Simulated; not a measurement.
# Ni4As4Se4, r2SCAN with spin-orbit coupling: a self-consistent calculation at fixed positions

Program: an electronic-structure code (development build), plane waves with its own PAW datasets. The cell is strained, with displaced atoms. It was generated, and needn't be a real material.

## Input

Lengths are in Å, energies in eV and positions fractional. Keys for the starting density, mixing and convergence are left out.

```yaml
crystal:
  lattice:
    - [5.978906, 0.013168, 0.016837]
    - [0.013168, 5.99649, -0.003053]
    - [0.016837, -0.003053, 5.987027]
  atoms:
    - { symbol: Ni, position: [0.991818, 6.0e-06, 0.008544] }
    - { symbol: Ni, position: [0.503566, 0.984387, 0.497637] }
    - { symbol: Ni, position: [0.493319, 0.497301, 0.008623] }
    - { symbol: Ni, position: [0.98991, 0.513753, 0.501063] }
    - { symbol: As, position: [0.620404, 0.620644, 0.620695] }
    - { symbol: As, position: [0.857671, 0.387665, 0.113549] }
    - { symbol: As, position: [0.117523, 0.885295, 0.378908] }
    - { symbol: As, position: [0.373404, 0.130541, 0.884012] }
    - { symbol: Se, position: [0.386483, 0.389993, 0.375085] }
    - { symbol: Se, position: [0.121832, 0.610497, 0.874927] }
    - { symbol: Se, position: [0.881312, 0.124857, 0.616126] }
    - { symbol: Se, position: [0.627871, 0.88477, 0.109167] }
kpoints:
  mp_grid: { grid: [3, 3, 3], shift: [0.5, 0.0, 0.0] }
magnetization:
  noncollinear: true
  spin_orbit: true
scf:
  occupations: { method: fermi_dirac }
hamiltonian:
  pseudopotentials: { kind: paw_fr }
  xc: r2scan
basis:
  ecutwfc: 500
```

## Result

- Free energy: -64723.9756 eV per cell, -5393.6646 eV per atom (its zero depends on the PAW datasets)
- Energy extrapolated to zero smearing: -64723.8630 eV per cell
- Valence electrons: 196
- k-points at the start of the run: 14
- Spin: spinor wavefunctions, with every site's spin moment under 0.01 μB

Electrons near each atom are the smooth valence density's integral over a sphere (radii in Å: Ni 1.38, As 1.40, Se 1.40). The spheres may overlap, only waves up to 11 Å⁻¹ are summed, and the values aren't ionic charges.

| Atom | Electrons |
|---|---|
| Ni 1 | 17.75 |
| Ni 2 | 17.66 |
| Ni 3 | 17.89 |
| Ni 4 | 17.75 |
| As 5 | 14.05 |
| As 6 | 14.00 |
| As 7 | 14.02 |
| As 8 | 13.97 |
| Se 9 | 15.12 |
| Se 10 | 15.11 |
| Se 11 | 15.11 |
| Se 12 | 15.14 |

Long-wave Fourier components of the smooth valence density, as the integral over the cell of the density times exp(-iG·r), in electrons:

| h k l | d, Å | Re | Im |
|---|---|---|---|
| 0 1 0 | 5.996 | -1.89 | 1.76 |
| 0 0 1 | 5.987 | 1.03 | -1.32 |
| 1 0 0 | 5.979 | -0.78 | 3.35 |
| 1 1 0 | 4.243 | 1.77 | 3.12 |
| 1 0 1 | 4.242 | -0.17 | 2.90 |
| 0 1 -1 | 4.239 | -0.65 | -1.05 |
| 0 1 1 | 4.235 | 0.09 | -3.29 |
| 1 -1 0 | 4.225 | 2.33 | 1.63 |
| 1 0 -1 | 4.219 | -2.17 | -3.53 |
| 1 1 1 | 3.467 | 22.4 | 0.52 |
| 1 -1 1 | 3.459 | 21.5 | -3.07 |
| 1 1 -1 | 3.457 | 20.5 | 6.46 |
| 1 -1 -1 | 3.444 | 25.9 | 3.94 |
| 0 2 0 | 2.998 | 62.0 | 0.53 |

A later search on this cell and these settings reached a state 2.9 meV per atom lower, so the state above isn't the ground state.
